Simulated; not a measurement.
# C6Na2Ni2, r2SCAN: a self-consistent calculation at fixed positions

Program: an electronic-structure code (development build), plane waves with its own PAW datasets. The cell is a known structure type with other elements put in, then strained and with its atoms displaced. It was generated, and needn't be a real material.

## Input

Lengths are in Å, energies in eV and positions fractional. Keys for the starting density, mixing and convergence are left out.

```yaml
crystal:
  lattice:
    - [2.760436, -0.013594, -0.018602]
    - [1.40281, -4.544618, 0.094718]
    - [0.045499, 0.153091, -6.907637]
  atoms:
    - { symbol: C, position: [0.901486, 0.154303, 0.751629] }
    - { symbol: C, position: [0.083628, 0.840733, 0.23624] }
    - { symbol: C, position: [0.664801, 0.756482, 0.941745] }
    - { symbol: C, position: [0.351144, 0.256953, 0.468118] }
    - { symbol: C, position: [0.368716, 0.261758, 0.055489] }
    - { symbol: C, position: [0.648868, 0.748878, 0.549512] }
    - { symbol: Na, position: [0.217582, 0.463668, 0.760687] }
    - { symbol: Na, position: [0.752816, 0.51232, 0.252303] }
    - { symbol: Ni, position: [0.021966, 0.033164, 0.001374] }
    - { symbol: Ni, position: [0.970905, 0.008377, 0.503079] }
kpoints:
  mp_grid: { grid: [7, 4, 3], shift: [0.0, 0.0, 0.0] }
magnetization:
  spin_polarized: false
scf:
  occupations: { method: fermi_dirac, width: 0.0521 }
  lower_state_search: "off"
hamiltonian:
  pseudopotentials: { kind: paw }
  xc: r2scan
basis:
  ecutwfc: 500
```

## Result

- Free energy: -16151.7301 eV per cell, -1615.1730 eV per atom (its zero depends on the PAW datasets)
- Energy extrapolated to zero smearing: -16151.7050 eV per cell
- Valence electrons: 78
- k-points at the start of the run: 43
- Spin: not polarised

Electrons near each atom are the smooth valence density's integral over a sphere (radii in Å: C 1.06, Na 1.40, Ni 1.38). The spheres may overlap, only waves up to 11 Å⁻¹ are summed, and the values aren't ionic charges.

| Atom | Electrons |
|---|---|
| C 1 | 3.76 |
| C 2 | 3.58 |
| C 3 | 3.56 |
| C 4 | 3.71 |
| C 5 | 3.86 |
| C 6 | 3.62 |
| Na 7 | 9.52 |
| Na 8 | 9.34 |
| Ni 9 | 19.88 |
| Ni 10 | 19.78 |

Long-wave Fourier components of the smooth valence density, as its integral over the cell times exp(-iG·r), in electrons:

| h k l | d, Å | Re | Im |
|---|---|---|---|
| 0 0 1 | 6.902 | 0.58 | 0.61 |
| 0 1 0 | 4.534 | 18.8 | -5.14 |
| 0 1 -1 | 3.871 | -3.99 | -2.74 |
| 0 1 1 | 3.713 | 2.95 | -1.61 |
| 0 0 2 | 3.451 | 18.0 | -0.49 |
| 0 1 -2 | 2.808 | 36.4 | -0.97 |
| 0 1 2 | 2.688 | 35.1 | -4.46 |
| 1 1 0 | 2.648 | 18.9 | -2.47 |
| 1 0 0 | 2.633 | 25.1 | 1.09 |
| 1 0 1 | 2.482 | 8.66 | -3.07 |
| 1 1 -1 | 2.473 | 8.32 | -2.90 |
| 1 1 1 | 2.472 | -9.42 | -6.91 |
| 1 0 -1 | 2.439 | -7.90 | -5.34 |
| 0 0 3 | 2.301 | -2.13 | 0.80 |

This state isn't known to be the ground state.
